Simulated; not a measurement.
# SNa, PBE: a self-consistent calculation at fixed positions

Program: an electronic-structure code (development build), plane waves with its own PAW datasets. The system is an isolated atom, molecule or cluster in a periodic box.

## Input

Lengths are in Å, energies in eV and positions fractional. Keys for the starting density, mixing and convergence are left out.

```yaml
crystal:
  lattice:
    - [10.049017, 0.0, 0.0]
    - [0.0, 8.534081, 0.0]
    - [0.0, 0.0, 11.674767]
  atoms:
    - { symbol: S, position: [0.931722, 0.990206, 0.54458] }
    - { symbol: Na, position: [0.786647, 0.177411, 0.762971] }
kpoints:
  mp_grid: { grid: [1, 1, 1], shift: [0.0, 0.0, 0.0] }
magnetization:
  spin_polarized: false
scf:
  occupations: { method: fermi_dirac }
  lower_state_search: "off"
hamiltonian:
  pseudopotentials: { kind: paw }
  xc: pbe
basis:
  ecutwfc: 420
```

## Result

- Free energy: -2386.1744 eV per cell, -1193.0872 eV per atom (its zero depends on the PAW datasets)
- Energy extrapolated to zero smearing: -2386.0549 eV per cell
- Valence electrons: 15
- k-points at the start of the run: 1
- Spin: not polarised

Electrons near each atom are the smooth valence density's integral over a sphere (radii in Å: S 1.32, Na 1.40). The spheres may overlap, only waves up to 11 Å⁻¹ are summed, and the values aren't ionic charges.

| Atom | Electrons |
|---|---|
| S 1 | 4.90 |
| Na 2 | 8.06 |

Long-wave Fourier components of the smooth valence density, as its integral over the cell times exp(-iG·r), in electrons:

| h k l | d, Å | Re | Im |
|---|---|---|---|
| 0 0 1 | 11.675 | -5.35 | 9.93 |
| 1 0 0 | 10.049 | 7.40 | 10.5 |
| 0 1 0 | 8.534 | 9.45 | -6.88 |
| 1 0 1 | 7.616 | -13.2 | 1.62 |
| 1 0 -1 | 7.616 | 3.64 | -5.03 |
| 0 1 1 | 6.890 | 2.00 | 4.27 |
| 0 1 -1 | 6.890 | -12.0 | -5.91 |
| 1 1 0 | 6.505 | 12.4 | 4.30 |
| 1 -1 0 | 6.505 | -1.07 | 7.03 |
| 0 0 2 | 5.837 | -3.45 | -1.60 |
| 1 1 1 | 5.682 | -6.07 | 6.66 |
| 1 1 -1 | 5.682 | -1.24 | -10.9 |
| 1 -1 1 | 5.682 | -10.4 | -6.01 |
| 1 -1 -1 | 5.682 | 0.59 | 3.18 |

This state isn't known to be the ground state.
